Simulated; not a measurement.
# GaO2, a composed functional: a self-consistent calculation at fixed positions

Program: an electronic-structure code (development build), plane waves with its own PAW datasets. The system is an isolated atom, molecule or cluster in a periodic box.

## Input

Lengths are in Å, energies in eV and positions fractional. Keys for the starting density, mixing and convergence are left out.

```yaml
crystal:
  lattice:
    - [10.873904, 0.0, 0.0]
    - [0.0, 12.500274, 0.0]
    - [0.0, 0.0, 13.161342]
  atoms:
    - { symbol: Ga, position: [0.501528397, 0.4962417, 0.501044959] }
    - { symbol: O, position: [0.482819644, 0.420001561, 0.39890572] }
    - { symbol: O, position: [0.517180356, 0.579998439, 0.60109428] }
kpoints:
  mp_grid: { grid: [1, 1, 1], shift: [0.0, 0.0, 0.0] }
magnetization:
  spin_polarized: false
scf:
  occupations: { method: gaussian, width: 0.0986 }
  lower_state_search: "off"
hamiltonian:
  pseudopotentials: { kind: paw }
  xc: { exchange: pbe, correlation: none }
total_charge: 1
basis:
  ecutwfc: 420
```

## Result

- Free energy: -4848.9813 eV per cell, -1616.3271 eV per atom (its zero depends on the PAW datasets)
- Energy extrapolated to zero smearing: -4848.9256 eV per cell
- Valence electrons: 24
- k-points at the start of the run: 1
- Spin: not polarised

Electrons near each atom are the smooth valence density's integral over a sphere (radii in Å: Ga 1.40, O 0.95). The spheres may overlap, only waves up to 11 Å⁻¹ are summed, and the values aren't ionic charges.

| Atom | Electrons |
|---|---|
| Ga 1 | 13.09 |
| O 2 | 5.35 |
| O 3 | 5.32 |

Long-wave Fourier components of the smooth valence density, as its integral over the cell times exp(-iG·r), in electrons:

| h k l | d, Å | Re | Im |
|---|---|---|---|
| 0 0 1 | 13.161 | -21.2 | 0.07 |
| 0 1 0 | 12.500 | -22.0 | -0.28 |
| 1 0 0 | 10.874 | -23.3 | 0.11 |
| 0 1 1 | 9.064 | 16.3 | 0.20 |
| 0 1 -1 | 9.064 | 23.0 | 0.34 |
| 1 0 1 | 8.383 | 19.9 | -0.17 |
| 1 0 -1 | 8.383 | 21.4 | -0.04 |
| 1 1 0 | 8.204 | 20.8 | 0.17 |
| 1 -1 0 | 8.204 | 22.0 | -0.38 |
| 1 1 1 | 6.962 | -14.8 | -0.09 |
| 1 1 -1 | 6.962 | -22.5 | -0.23 |
| 1 -1 1 | 6.962 | -22.2 | 0.44 |
| 1 -1 -1 | 6.962 | -17.0 | 0.30 |
| 0 0 2 | 6.581 | 14.4 | -0.13 |

This state isn't known to be the ground state.
